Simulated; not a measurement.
# Th4Te2N4, a composed functional: a self-consistent calculation at fixed positions

Program: an electronic-structure code (development build), plane waves with its own PAW datasets. The cell is strained, with displaced atoms. It was generated, and needn't be a real material.

## Input

Lengths are in Å, energies in eV and positions fractional. Keys for the starting density, mixing and convergence are left out.

```yaml
crystal:
  lattice:
    - [-0.003339, 8.037371, -0.003243]
    - [4.012607, -0.00167, -0.001167]
    - [2.007324, 2.011085, -6.379395]
  atoms:
    - { symbol: Th, position: [0.177736, 0.343332, 0.304052] }
    - { symbol: Th, position: [0.664812, 0.326065, 0.330655] }
    - { symbol: Th, position: [0.332935, 0.64463, 0.683433] }
    - { symbol: Th, position: [0.836731, 0.662563, 0.705054] }
    - { symbol: Te, position: [0.005618, 3.6e-05, 0.990941] }
    - { symbol: Te, position: [0.512915, 0.021543, 0.978647] }
    - { symbol: "N", position: [0.129185, 0.732787, 0.506072] }
    - { symbol: "N", position: [0.627683, 0.785336, 0.502973] }
    - { symbol: "N", position: [0.368514, 0.283907, 0.491728] }
    - { symbol: "N", position: [0.881991, 0.24029, 0.506029] }
kpoints:
  mp_grid: { grid: [3, 5, 3], shift: [0.5, 0.0, 0.0] }
magnetization:
  spin_polarized: false
scf:
  occupations: { method: cold, width: 0.0975 }
  lower_state_search: "off"
hamiltonian:
  pseudopotentials: { kind: paw }
  xc: { exchange: slater, correlation: pbe }
basis:
  ecutwfc: 420
```

## Result

- Free energy: -66088.8214 eV per cell, -6608.8821 eV per atom (its zero depends on the PAW datasets)
- Energy extrapolated to zero smearing: -66088.8214 eV per cell
- Valence electrons: 100
- k-points at the start of the run: 23
- Spin: not polarised

Electrons near each atom are the smooth valence density's integral over a sphere (radii in Å: Th 1.40, Te 1.40, N 1.02). The spheres may overlap, only waves up to 11 Å⁻¹ are summed, and the values aren't ionic charges.

| Atom | Electrons |
|---|---|
| Th 1 | 8.72 |
| Th 2 | 8.82 |
| Th 3 | 8.80 |
| Th 4 | 8.69 |
| Te 5 | 14.18 |
| Te 6 | 14.17 |
| N 7 | 4.91 |
| N 8 | 4.97 |
| N 9 | 4.99 |
| N 10 | 4.88 |

Long-wave Fourier components of the smooth valence density, as its integral over the cell times exp(-iG·r), in electrons:

| h k l | d, Å | Re | Im |
|---|---|---|---|
| 1 0 0 | 7.664 | -0.19 | -0.14 |
| 0 0 1 | 6.378 | -4.76 | 3.40 |
| 1 0 1 | 5.844 | -0.15 | 0.85 |
| 1 0 -1 | 4.306 | 2.06 | 0.89 |
| 2 0 1 | 3.834 | 9.58 | 0.63 |
| 2 0 0 | 3.832 | 10.3 | -2.16 |
| 0 1 1 | 3.828 | 9.30 | 0.75 |
| 0 1 0 | 3.827 | 10.1 | -2.01 |
| 1 -1 0 | 3.556 | 0.24 | 1.29 |
| 1 1 1 | 3.554 | -0.72 | -0.69 |
| 1 0 2 | 3.320 | -1.78 | -1.76 |
| 1 -1 -1 | 3.308 | 0.43 | -2.11 |
| 1 1 0 | 3.305 | 0.02 | 4.75 |
| 0 0 2 | 3.189 | 21.7 | 4.35 |

This state isn't known to be the ground state.
